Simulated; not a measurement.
# S4Cs2Fe2, a composed functional: a self-consistent calculation at fixed positions

Program: an electronic-structure code (development build), plane waves with its own PAW datasets. The cell matches entry 1534325 of the Crystallography Open Database, at 1.001 times its volume per atom.

## Input

Lengths are in Å, energies in eV and positions fractional. Keys for the starting density, mixing and convergence are left out.

```yaml
crystal:
  lattice:
    - [0.0, 0.0, 5.421854]
    - [7.132438, 0.0, 0.0]
    - [3.566219, 5.962038, -2.710927]
  atoms:
    - { symbol: S, position: [0.0, 0.244, 0.0] }
    - { symbol: S, position: [0.0, 0.756, 0.0] }
    - { symbol: Cs, position: [0.329, 0.671, 0.658] }
    - { symbol: Cs, position: [0.671, 0.329, 0.342] }
    - { symbol: Fe, position: [0.242, 0.0, 0.0] }
    - { symbol: Fe, position: [0.758, 0.0, 0.0] }
    - { symbol: S, position: [0.651, 0.849, 0.302] }
    - { symbol: S, position: [0.349, 0.151, 0.698] }
kpoints:
  mp_grid: { grid: [2, 2, 2], shift: [0, 0, 0] }
magnetization:
  spin_polarized: false
scf:
  occupations: { method: fermi_dirac }
hamiltonian:
  pseudopotentials: { kind: paw }
  xc: { preset: r2scan0, exx: 0.246 }
basis:
  ecutwfc: 500
```

## Result

The hybrid ran on the mesh above. Its free energy and density were then corrected to a 4×3×3 mesh, by adding the change that an r2SCAN run showed between the two meshes.

- Free energy: -23964.5086 eV per cell, -2995.5636 eV per atom (its zero depends on the PAW datasets)
- Valence electrons: 74
- k-points at the start of the run: 5
- Spin: not polarised

Electrons near each atom are the smooth valence density's integral over a sphere (radii in Å: S 1.32, Cs 1.40, Fe 1.40). The spheres may overlap, only waves up to 11 Å⁻¹ are summed, and the values aren't ionic charges.

| Atom | Electrons |
|---|---|
| S 1 | 5.40 |
| S 2 | 5.40 |
| Cs 3 | 6.68 |
| Cs 4 | 6.68 |
| Fe 5 | 16.01 |
| Fe 6 | 16.01 |
| S 7 | 5.34 |
| S 8 | 5.34 |

Long-wave Fourier components of the smooth valence density, as its integral over the cell times exp(-iG·r), in electrons:

| h k l | d, Å | Re | Im |
|---|---|---|---|
| 0 1 0 | 6.121 | 29.0 | 0.00 |
| 0 1 1 | 6.121 | 29.0 | 0.00 |
| 0 0 1 | 5.962 | 28.5 | 0.00 |
| 1 0 0 | 4.936 | -0.36 | 0.00 |
| 1 0 -1 | 4.936 | -0.36 | 0.00 |
| 1 1 0 | 4.316 | 3.50 | 0.00 |
| 1 -1 -1 | 4.316 | 3.50 | 0.00 |
| 0 2 1 | 3.566 | 32.4 | 0.00 |
| 1 1 1 | 3.496 | -0.63 | 0.00 |
| 1 1 -1 | 3.496 | -0.63 | 0.00 |
| 1 -1 0 | 3.496 | -0.63 | 0.00 |
| 1 -1 -2 | 3.496 | -0.63 | 0.00 |
| 0 1 2 | 3.472 | 26.2 | 0.00 |
| 0 1 -1 | 3.472 | 26.2 | 0.00 |

This state isn't known to be the ground state.
